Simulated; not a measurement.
# Se4Na3K4, PBE with spin-orbit coupling: a self-consistent calculation at fixed positions

Program: an electronic-structure code (development build), plane waves with its own PAW datasets. The cell is a crystal's, with a point defect. It was generated, and needn't be a real material.

## Input

Lengths are in Å, energies in eV and positions fractional. Keys for the starting density, mixing and convergence are left out.

```yaml
crystal:
  lattice:
    - [7.943215, 0.015297, -0.060696]
    - [0.009138, 4.621922, -0.017293]
    - [-0.065122, -0.031057, 8.246882]
  atoms:
    - { symbol: Se, position: [0.236297, 0.25368, 0.400172] }
    - { symbol: Se, position: [0.270894, 0.752763, 0.895454] }
    - { symbol: Se, position: [0.714181, 0.251826, 0.098913] }
    - { symbol: Se, position: [0.769042, 0.748685, 0.5978] }
    - { symbol: Na, position: [0.154028, 0.749779, 0.573455] }
    - { symbol: Na, position: [0.863782, 0.248581, 0.428626] }
    - { symbol: Na, position: [0.642814, 0.727816, 0.924257] }
    - { symbol: K, position: [0.498274, 0.240762, 0.679375] }
    - { symbol: K, position: [0.015996, 0.726448, 0.180623] }
    - { symbol: K, position: [0.985429, 0.237746, 0.822876] }
    - { symbol: K, position: [0.51616, 0.747434, 0.304482] }
kpoints:
  mp_grid: { grid: [3, 4, 3], shift: [0.0, 0.5, 0.5] }
magnetization:
  noncollinear: true
  spin_orbit: true
scf:
  occupations: { method: methfessel_paxton, width: 0.0162 }
hamiltonian:
  pseudopotentials: { kind: paw_fr }
  xc: pbe
basis:
  ecutwfc: 420
```

## Result

- Free energy: -32497.7619 eV per cell, -2954.3420 eV per atom (its zero depends on the PAW datasets)
- Energy extrapolated to zero smearing: -32497.7618 eV per cell
- Valence electrons: 127
- k-points at the start of the run: 18
- Spin: spinor wavefunctions, with every site's spin moment under 0.01 μB

Electrons near each atom are the smooth valence density's integral over a sphere (radii in Å: Se 1.40, Na 1.40, K 1.40). The spheres may overlap, only waves up to 11 Å⁻¹ are summed, and the values aren't ionic charges.

| Atom | Electrons |
|---|---|
| Se 1 | 15.00 |
| Se 2 | 14.92 |
| Se 3 | 15.02 |
| Se 4 | 15.07 |
| Na 5 | 8.38 |
| Na 6 | 8.35 |
| Na 7 | 8.36 |
| K 8 | 7.88 |
| K 9 | 7.86 |
| K 10 | 7.86 |
| K 11 | 7.87 |

Long-wave Fourier components of the smooth valence density, as its integral over the cell times exp(-iG·r), in electrons:

| h k l | d, Å | Re | Im |
|---|---|---|---|
| 0 0 1 | 8.246 | -7.21 | 3.83 |
| 1 0 0 | 7.942 | 2.72 | 6.35 |
| 1 0 -1 | 5.765 | -10.3 | 7.18 |
| 1 0 1 | 5.677 | -5.48 | 4.50 |
| 0 1 0 | 4.622 | -1.55 | 7.46 |
| 0 0 2 | 4.123 | 12.4 | 5.44 |
| 0 1 -1 | 4.045 | 16.6 | 4.96 |
| 0 1 1 | 4.019 | -18.3 | 8.02 |
| 1 1 0 | 4.001 | 5.99 | -4.40 |
| 1 -1 0 | 3.988 | -6.10 | 2.80 |
| 2 0 0 | 3.971 | -29.8 | -9.35 |
| 1 0 -2 | 3.683 | -28.5 | 5.24 |
| 1 0 2 | 3.636 | 34.7 | 2.24 |
| 1 1 -1 | 3.620 | 25.7 | -4.30 |

A later search on this cell and these settings reached a state 2.0 meV per atom lower, so the state above isn't the ground state.
